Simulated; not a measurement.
# Au2OLu, PBE: a self-consistent calculation at fixed positions

Program: an electronic-structure code (development build), plane waves with its own PAW datasets. The cell is a known structure type with other elements put in, then strained and with its atoms displaced. It was generated, and needn't be a real material.

## Input

Lengths are in Å, energies in eV and positions fractional. Keys for the starting density, mixing and convergence are left out.

```yaml
crystal:
  lattice:
    - [-0.030452, 3.140842, 3.217001]
    - [3.112405, -0.098112, 3.284662]
    - [3.122743, 3.21884, -0.10845]
  atoms:
    - { symbol: Au, position: [0.25473, 0.242887, 0.253402] }
    - { symbol: Au, position: [0.784444, 0.769312, 0.744604] }
    - { symbol: O, position: [0.008522, 0.007236, 0.991303] }
    - { symbol: Lu, position: [0.503544, 0.478915, 0.503278] }
kpoints:
  mp_grid: { grid: [5, 5, 5], shift: [0.5, 0.0, 0.0] }
magnetization:
  spin_polarized: false
scf:
  occupations: { method: fermi_dirac }
  lower_state_search: "off"
hamiltonian:
  pseudopotentials: { kind: paw }
  xc: pbe
basis:
  ecutwfc: 420
```

## Result

- Free energy: -41596.8183 eV per cell, -10399.2046 eV per atom (its zero depends on the PAW datasets)
- Energy extrapolated to zero smearing: -41596.7649 eV per cell
- Valence electrons: 69
- k-points at the start of the run: 63
- Spin: not polarised

Electrons near each atom are the smooth valence density's integral over a sphere (radii in Å: Au 1.40, O 0.95, Lu 1.40). The spheres may overlap, only waves up to 11 Å⁻¹ are summed, and the values aren't ionic charges.

| Atom | Electrons |
|---|---|
| Au 1 | 17.92 |
| Au 2 | 17.92 |
| O 3 | 5.34 |
| Lu 4 | 23.07 |

Long-wave Fourier components of the smooth valence density, as its integral over the cell times exp(-iG·r), in electrons:

| h k l | d, Å | Re | Im |
|---|---|---|---|
| 0 0 1 | 3.790 | -15.1 | 0.66 |
| 0 1 0 | 3.774 | -11.8 | -2.86 |
| 1 0 0 | 3.676 | -11.6 | -0.16 |
| 1 1 1 | 3.629 | -17.9 | -1.30 |
| 1 1 0 | 3.301 | -1.97 | 5.57 |
| 1 0 1 | 3.225 | -2.17 | 2.12 |
| 0 1 1 | 3.133 | -2.21 | 2.80 |
| 0 1 -1 | 2.372 | 36.1 | 1.06 |
| 1 0 -1 | 2.287 | 34.7 | -2.62 |
| 1 2 1 | 2.258 | 33.4 | -0.41 |
| 1 -1 0 | 2.255 | 34.2 | -3.63 |
| 2 1 1 | 2.247 | 33.1 | -3.91 |
| 1 1 2 | 2.240 | 33.9 | -1.49 |
| 1 1 -1 | 2.013 | -6.73 | -2.61 |

This state isn't known to be the ground state.
